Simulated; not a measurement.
# O6Br2K6C2, PBE: a self-consistent calculation at fixed positions

Program: an electronic-structure code (development build), plane waves with its own PAW datasets. The cell is a known structure type with other elements put in, at an estimated volume. It was generated, and needn't be a real material.

## Input

Lengths are in Å, energies in eV and positions fractional. Keys for the starting density, mixing and convergence are left out.

```yaml
crystal:
  lattice:
    - [3.879481, 2.239818, 5.714997]
    - [-3.879481, 2.239818, 5.714997]
    - [0.0, -4.479636, 5.714997]
  atoms:
    - { symbol: O, position: [0.9237, 0.75, 0.5763] }
    - { symbol: O, position: [0.5763, 0.9237, 0.75] }
    - { symbol: O, position: [0.75, 0.5763, 0.9237] }
    - { symbol: O, position: [0.0763, 0.25, 0.4237] }
    - { symbol: O, position: [0.4237, 0.0763, 0.25] }
    - { symbol: O, position: [0.25, 0.4237, 0.0763] }
    - { symbol: Br, position: [0.0, 0.0, 0.0] }
    - { symbol: Br, position: [0.5, 0.5, 0.5] }
    - { symbol: K, position: [0.3169, 0.75, 0.1831] }
    - { symbol: K, position: [0.1831, 0.3169, 0.75] }
    - { symbol: K, position: [0.75, 0.1831, 0.3169] }
    - { symbol: K, position: [0.6831, 0.25, 0.8169] }
    - { symbol: K, position: [0.8169, 0.6831, 0.25] }
    - { symbol: K, position: [0.25, 0.8169, 0.6831] }
    - { symbol: C, position: [0.75, 0.75, 0.75] }
    - { symbol: C, position: [0.25, 0.25, 0.25] }
kpoints:
  mp_grid: { grid: [3, 3, 3], shift: [0.5, 0.5, 0.5] }
magnetization:
  spin_polarized: false
scf:
  occupations: { method: cold, width: 0.0284 }
  lower_state_search: "off"
hamiltonian:
  pseudopotentials: { kind: paw }
  xc: pbe
basis:
  ecutwfc: 420
```

## Result

- Free energy: -18707.6599 eV per cell, -1169.2287 eV per atom (its zero depends on the PAW datasets)
- Energy extrapolated to zero smearing: -18707.6599 eV per cell
- Valence electrons: 112
- k-points at the start of the run: 6
- Spin: not polarised

Electrons near each atom are the smooth valence density's integral over a sphere (radii in Å: O 0.95, Br 1.40, K 1.40, C 1.06). The spheres may overlap, only waves up to 11 Å⁻¹ are summed, and the values aren't ionic charges.

| Atom | Electrons |
|---|---|
| O 1 | 5.83 |
| O 2 | 5.83 |
| O 3 | 5.83 |
| O 4 | 5.83 |
| O 5 | 5.83 |
| O 6 | 5.83 |
| Br 7 | 6.40 |
| Br 8 | 6.40 |
| K 9 | 7.95 |
| K 10 | 7.95 |
| K 11 | 7.95 |
| K 12 | 7.95 |
| K 13 | 7.95 |
| K 14 | 7.95 |
| C 15 | 5.31 |
| C 16 | 5.31 |

Long-wave Fourier components of the smooth valence density, as its integral over the cell times exp(-iG·r), in electrons:

| h k l | d, Å | Re | Im |
|---|---|---|---|
| 1 0 1 | 5.288 | -5.09 | 0.00 |
| 0 1 1 | 5.288 | -5.09 | 0.00 |
| 1 1 0 | 5.288 | -5.09 | 0.00 |
| 0 1 -1 | 3.880 | 2.74 | 0.00 |
| 1 0 -1 | 3.880 | 2.74 | 0.00 |
| 1 -1 0 | 3.880 | 2.74 | 0.00 |
| 1 1 2 | 3.614 | 22.4 | 0.00 |
| 1 2 1 | 3.614 | 22.4 | 0.00 |
| 2 1 1 | 3.614 | 22.4 | 0.00 |
| 0 1 2 | 3.210 | 7.80 | 0.00 |
| 2 0 1 | 3.210 | 7.80 | 0.00 |
| 2 1 0 | 3.210 | -7.80 | 0.00 |
| 0 2 1 | 3.210 | -7.80 | 0.00 |
| 1 0 2 | 3.210 | -7.80 | 0.00 |

This state isn't known to be the ground state.
